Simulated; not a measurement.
# InLi2Au, PBE: a self-consistent calculation at fixed positions

Program: an electronic-structure code (development build), plane waves with its own PAW datasets. The cell is a slab in vacuum. It was generated, and needn't be a real material.

## Input

Lengths are in Å, energies in eV and positions fractional. Keys for the starting density, mixing and convergence are left out.

```yaml
crystal:
  lattice:
    - [4.720577, 0.0, 0.0]
    - [-2.348729, -4.092623, 0.0]
    - [0.0, 0.0, 20.0125329]
  atoms:
    - { symbol: In, position: [0.035145, 0.045067, 0.42473384] }
    - { symbol: Li, position: [0.61937, 0.419377, 0.47968639] }
    - { symbol: Au, position: [0.063119, 0.117973, 0.57526616] }
    - { symbol: Li, position: [0.254104, 0.661072, 0.52581308] }
kpoints:
  mp_grid: { grid: [5, 5, 1], shift: [0.0, 0.0, 0.0] }
magnetization:
  spin_polarized: false
scf:
  occupations: { method: fermi_dirac, width: 0.0113 }
  lower_state_search: "off"
hamiltonian:
  pseudopotentials: { kind: paw }
  xc: pbe
efield:
  axis: 3
  dipole_correction: true
basis:
  ecutwfc: 420
```

## Result

- Free energy: -19155.7144 eV per cell, -4788.9286 eV per atom (its zero depends on the PAW datasets)
- Energy extrapolated to zero smearing: -19155.7137 eV per cell
- Valence electrons: 38
- k-points at the start of the run: 13
- Spin: not polarised

Electrons near each atom are the smooth valence density's integral over a sphere (radii in Å: In 1.40, Li 1.40, Au 1.40). The spheres may overlap, only waves up to 11 Å⁻¹ are summed, and the values aren't ionic charges.

| Atom | Electrons |
|---|---|
| In 1 | 11.33 |
| Li 2 | 2.57 |
| Au 3 | 17.72 |
| Li 4 | 2.62 |

Long-wave Fourier components of the smooth valence density, as its integral over the cell times exp(-iG·r), in electrons:

| h k l | d, Å | Re | Im |
|---|---|---|---|
| 0 0 1 | 20.012 | -34.0 | 2.83 |
| 0 0 2 | 10.006 | 23.1 | -4.95 |
| 0 0 3 | 6.671 | -9.03 | 5.86 |
| 0 0 4 | 5.003 | -4.32 | -5.40 |
| 1 0 0 | 4.094 | 20.9 | -8.40 |
| 0 1 0 | 4.093 | 16.7 | -11.7 |
| 1 -1 0 | 4.084 | 21.9 | 4.64 |
| 1 0 1 | 4.011 | -16.1 | 9.58 |
| 1 0 -1 | 4.011 | -20.4 | 5.35 |
| 0 1 1 | 4.010 | -11.5 | 11.1 |
| 0 1 -1 | 4.010 | -17.2 | 9.39 |
| 0 0 5 | 4.003 | 13.7 | 3.83 |
| 1 -1 1 | 4.002 | -21.6 | -2.41 |
| 1 -1 -1 | 4.002 | -16.8 | -5.61 |

This state isn't known to be the ground state.
